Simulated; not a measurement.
# Y2O2Cl2, r2SCAN: a self-consistent calculation at fixed positions

Program: an electronic-structure code (development build), plane waves with its own PAW datasets. The cell is strained, with displaced atoms. It was generated, and needn't be a real material.

## Input

Lengths are in Å, energies in eV and positions fractional. Keys for the starting density, mixing and convergence are left out.

```yaml
crystal:
  lattice:
    - [3.838451, -0.009256, 0.061163]
    - [-0.009256, 3.822241, 0.076362]
    - [0.10338, 0.12907, 6.469615]
  atoms:
    - { symbol: "Y", position: [0.994311, 0.496568, 0.17526] }
    - { symbol: "Y", position: [0.496472, 0.001865, 0.815769] }
    - { symbol: O, position: [0.989767, 0.009297, 0.999079] }
    - { symbol: O, position: [0.50495, 0.522388, 0.991302] }
    - { symbol: Cl, position: [0.991766, 0.493503, 0.64055] }
    - { symbol: Cl, position: [0.494479, 0.01134, 0.354955] }
kpoints:
  mp_grid: { grid: [5, 5, 3], shift: [0.5, 0.0, 0.0] }
magnetization:
  spin_polarized: false
scf:
  occupations: { method: fermi_dirac }
  lower_state_search: "off"
hamiltonian:
  pseudopotentials: { kind: paw }
  xc: r2scan
basis:
  ecutwfc: 500
```

## Result

- Free energy: -11038.6469 eV per cell, -1839.7745 eV per atom (its zero depends on the PAW datasets)
- Energy extrapolated to zero smearing: -11038.6469 eV per cell
- Valence electrons: 48
- k-points at the start of the run: 38
- Spin: not polarised

Electrons near each atom are the smooth valence density's integral over a sphere (radii in Å: Y 1.40, O 0.95, Cl 1.28). The spheres may overlap, only waves up to 11 Å⁻¹ are summed, and the values aren't ionic charges.

| Atom | Electrons |
|---|---|
| Y 1 | 8.98 |
| Y 2 | 9.01 |
| O 3 | 5.81 |
| O 4 | 5.82 |
| Cl 5 | 6.33 |
| Cl 6 | 6.33 |

Long-wave Fourier components of the smooth valence density, as the integral over the cell of the density times exp(-iG·r), in electrons:

| h k l | d, Å | Re | Im |
|---|---|---|---|
| 0 0 1 | 6.463 | 11.7 | 0.46 |
| 1 0 0 | 3.837 | -0.02 | 0.67 |
| 0 1 0 | 3.820 | 0.04 | -0.33 |
| 0 1 1 | 3.348 | -0.33 | 4.64 |
| 1 0 1 | 3.347 | 0.23 | -4.04 |
| 1 0 -1 | 3.254 | 0.18 | 4.86 |
| 0 1 -1 | 3.232 | 0.03 | -3.32 |
| 0 0 2 | 3.232 | 0.77 | 0.13 |
| 1 -1 0 | 2.715 | -6.84 | 0.42 |
| 1 1 0 | 2.699 | -6.75 | -1.18 |
| 1 1 1 | 2.537 | 7.91 | -0.53 |
| 0 1 2 | 2.517 | -0.48 | 11.8 |
| 1 0 2 | 2.512 | 0.93 | -11.7 |
| 1 -1 -1 | 2.508 | 7.81 | 0.87 |

This state isn't known to be the ground state.
